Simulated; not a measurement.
# BiAgCs2Br6, PBE: a self-consistent calculation at fixed positions

Program: an electronic-structure code (development build), plane waves with its own PAW datasets. The cell is strained, with displaced atoms. It was generated, and needn't be a real material.

## Input

Lengths are in Å, energies in eV and positions fractional. Keys for the starting density, mixing and convergence are left out.

```yaml
crystal:
  lattice:
    - [0.060069, 5.623555, 5.665734]
    - [5.709446, 0.095463, 5.63034]
    - [5.826102, 5.704817, -0.021193]
  atoms:
    - { symbol: Bi, position: [0.967238, 0.004304, 0.012181] }
    - { symbol: Ag, position: [0.519113, 0.502651, 0.484646] }
    - { symbol: Cs, position: [0.257674, 0.249498, 0.274627] }
    - { symbol: Cs, position: [0.765201, 0.739364, 0.72125] }
    - { symbol: Br, position: [0.254806, 0.75242, 0.269118] }
    - { symbol: Br, position: [0.23882, 0.74743, 0.758512] }
    - { symbol: Br, position: [0.7783, 0.25172, 0.734807] }
    - { symbol: Br, position: [0.732876, 0.2473, 0.283935] }
    - { symbol: Br, position: [0.258445, 0.231269, 0.715682] }
    - { symbol: Br, position: [0.727767, 0.720073, 0.260498] }
kpoints:
  mp_grid: { grid: [3, 3, 3], shift: [0.5, 0.5, 0.0] }
magnetization:
  spin_polarized: false
scf:
  occupations: { method: fermi_dirac }
  lower_state_search: "off"
hamiltonian:
  pseudopotentials: { kind: paw }
  xc: pbe
basis:
  ecutwfc: 420
```

## Result

- Free energy: -48038.3918 eV per cell, -4803.8392 eV per atom (its zero depends on the PAW datasets)
- Energy extrapolated to zero smearing: -48038.3916 eV per cell
- Valence electrons: 94
- k-points at the start of the run: 14
- Spin: not polarised

Electrons near each atom are the smooth valence density's integral over a sphere (radii in Å: Bi 1.40, Ag 1.40, Cs 1.40, Br 1.40). The spheres may overlap, only waves up to 11 Å⁻¹ are summed, and the values aren't ionic charges.

| Atom | Electrons |
|---|---|
| Bi 1 | 12.57 |
| Ag 2 | 18.03 |
| Cs 3 | 6.68 |
| Cs 4 | 6.67 |
| Br 5 | 6.07 |
| Br 6 | 6.04 |
| Br 7 | 6.11 |
| Br 8 | 6.09 |
| Br 9 | 6.05 |
| Br 10 | 6.16 |

Long-wave Fourier components of the smooth valence density, as its integral over the cell times exp(-iG·r), in electrons:

| h k l | d, Å | Re | Im |
|---|---|---|---|
| 0 0 1 | 6.631 | -10.7 | -2.66 |
| 1 1 1 | 6.599 | -3.27 | 1.93 |
| 1 0 0 | 6.506 | -4.89 | 4.28 |
| 0 1 0 | 6.452 | -5.40 | -0.06 |
| 0 1 1 | 5.735 | 27.0 | 3.02 |
| 1 1 0 | 5.658 | 26.9 | -1.95 |
| 1 0 1 | 5.614 | 27.0 | 3.96 |
| 1 1 2 | 4.076 | 24.8 | 6.58 |
| 1 0 -1 | 4.048 | 24.9 | -3.63 |
| 1 2 1 | 4.008 | 25.9 | -4.70 |
| 2 1 1 | 3.991 | 25.2 | -0.38 |
| 0 1 -1 | 3.980 | 25.2 | -0.36 |
| 1 -1 0 | 3.951 | 24.8 | -1.00 |
| 0 1 2 | 3.486 | -4.18 | -4.62 |

This state isn't known to be the ground state.
